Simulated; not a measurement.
# Nb3Mn3Si3, BLYP: a self-consistent calculation at fixed positions

Program: an electronic-structure code (development build), plane waves with its own PAW datasets. The cell matches entry 1008919 of the Crystallography Open Database, at 1.022 times its volume per atom.

## Input

Lengths are in Å, energies in eV and positions fractional. Keys for the starting density, mixing and convergence are left out.

```yaml
crystal:
  lattice:
    - [6.462076, 0.0, 0.0]
    - [-3.231038, 5.596323, 0.0]
    - [0.0, 0.0, 3.578516]
  atoms:
    - { symbol: Nb, position: [0.589, 0.0, 0.5] }
    - { symbol: Nb, position: [0.411, 0.411, 0.5] }
    - { symbol: Nb, position: [0.0, 0.589, 0.5] }
    - { symbol: Mn, position: [0.242, 0.0, 0.0] }
    - { symbol: Mn, position: [0.758, 0.758, 0.0] }
    - { symbol: Mn, position: [0.0, 0.242, 0.0] }
    - { symbol: Si, position: [0.3333, 0.6667, 0.0] }
    - { symbol: Si, position: [0.6667, 0.3333, 0.0] }
    - { symbol: Si, position: [0.0, 0.0, 0.5] }
kpoints:
  mp_grid: { grid: [3, 3, 5], shift: [0.0, 0.0, 0.5] }
magnetization:
  spin_polarized: false
scf:
  occupations: { method: fermi_dirac }
  lower_state_search: "off"
hamiltonian:
  pseudopotentials: { kind: paw }
  xc: blyp
basis:
  ecutwfc: 420
```

## Result

- Free energy: -27335.3946 eV per cell, -3037.2661 eV per atom (its zero depends on the PAW datasets)
- Energy extrapolated to zero smearing: -27335.2483 eV per cell
- Valence electrons: 96
- k-points at the start of the run: 12
- Spin: not polarised

Electrons near each atom are the smooth valence density's integral over a sphere (radii in Å: Nb 1.40, Mn 1.40, Si 1.40). The spheres may overlap, only waves up to 11 Å⁻¹ are summed, and the values aren't ionic charges.

| Atom | Electrons |
|---|---|
| Nb 1 | 11.39 |
| Nb 2 | 11.39 |
| Nb 3 | 11.39 |
| Mn 4 | 14.91 |
| Mn 5 | 14.91 |
| Mn 6 | 14.91 |
| Si 7 | 3.91 |
| Si 8 | 3.91 |
| Si 9 | 4.13 |

Long-wave Fourier components of the smooth valence density, as its integral over the cell times exp(-iG·r), in electrons:

| h k l | d, Å | Re | Im |
|---|---|---|---|
| 1 0 0 | 5.596 | 7.39 | 0.00 |
| 0 1 0 | 5.596 | 7.39 | 0.00 |
| 1 -1 0 | 5.596 | 7.39 | 0.00 |
| 0 0 1 | 3.579 | 12.1 | 0.00 |
| 1 1 0 | 3.231 | -14.9 | -6.36 |
| 2 -1 0 | 3.231 | -14.9 | 6.36 |
| 1 -2 0 | 3.231 | -14.9 | -6.36 |
| 0 1 1 | 3.015 | 14.0 | 0.00 |
| 0 1 -1 | 3.015 | 14.0 | 0.00 |
| 1 0 1 | 3.015 | 14.0 | 0.00 |
| 1 0 -1 | 3.015 | 14.0 | 0.00 |
| 1 -1 1 | 3.015 | 14.0 | 0.00 |
| 1 -1 -1 | 3.015 | 14.0 | 0.00 |
| 2 0 0 | 2.798 | 1.78 | 0.00 |

This state isn't known to be the ground state.
